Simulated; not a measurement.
# YGe2Rh2, r2SCAN: a self-consistent calculation at fixed positions

Program: an electronic-structure code (development build), plane waves with its own PAW datasets. The cell is strained, with displaced atoms. It was generated, and needn't be a real material.

## Input

Lengths are in Å, energies in eV and positions fractional. Keys for the starting density, mixing and convergence are left out.

```yaml
crystal:
  lattice:
    - [0.058058, 4.187015, 0.029668]
    - [4.14949, 0.058058, -0.044279]
    - [2.158851, 2.085634, -5.259003]
  atoms:
    - { symbol: "Y", position: [0.99926, 0.997869, 0.996255] }
    - { symbol: Ge, position: [0.380202, 0.361184, 0.246746] }
    - { symbol: Ge, position: [0.644076, 0.631085, 0.74167] }
    - { symbol: Rh, position: [0.762064, 0.254243, 0.494919] }
    - { symbol: Rh, position: [0.239738, 0.756773, 0.495044] }
kpoints:
  mp_grid: { grid: [5, 5, 4], shift: [0.5, 0.5, 0.0] }
magnetization:
  spin_polarized: false
scf:
  occupations: { method: fermi_dirac }
  lower_state_search: "off"
hamiltonian:
  pseudopotentials: { kind: paw }
  xc: r2scan
basis:
  ecutwfc: 500
```

## Result

- Free energy: -25300.6824 eV per cell, -5060.1365 eV per atom (its zero depends on the PAW datasets)
- Energy extrapolated to zero smearing: -25300.6380 eV per cell
- Valence electrons: 73
- k-points at the start of the run: 51
- Spin: not polarised

Electrons near each atom are the smooth valence density's integral over a sphere (radii in Å: Y 1.40, Ge 1.40, Rh 1.40). The spheres may overlap, only waves up to 11 Å⁻¹ are summed, and the values aren't ionic charges.

| Atom | Electrons |
|---|---|
| Y 1 | 8.73 |
| Ge 2 | 13.38 |
| Ge 3 | 13.39 |
| Rh 4 | 16.46 |
| Rh 5 | 16.47 |

Long-wave Fourier components of the smooth valence density, as its integral over the cell times exp(-iG·r), in electrons:

| h k l | d, Å | Re | Im |
|---|---|---|---|
| 0 0 1 | 5.250 | -21.2 | -0.74 |
| 1 0 0 | 3.908 | -6.32 | 1.16 |
| 0 1 1 | 3.886 | -9.77 | -0.74 |
| 1 0 1 | 3.869 | -11.1 | 0.78 |
| 0 1 0 | 3.830 | -7.65 | -0.27 |
| 1 1 1 | 2.988 | 2.95 | 0.10 |
| 1 -1 0 | 2.906 | 2.99 | -2.57 |
| 1 0 -1 | 2.704 | 16.7 | -1.56 |
| 0 1 2 | 2.704 | 17.1 | 1.49 |
| 1 0 2 | 2.666 | 18.4 | 0.27 |
| 0 1 -1 | 2.647 | 17.9 | -0.20 |
| 0 0 2 | 2.625 | 5.28 | 0.09 |
| 1 1 2 | 2.603 | 24.3 | 0.73 |
| 1 1 0 | 2.591 | 21.0 | -0.57 |

This state isn't known to be the ground state.
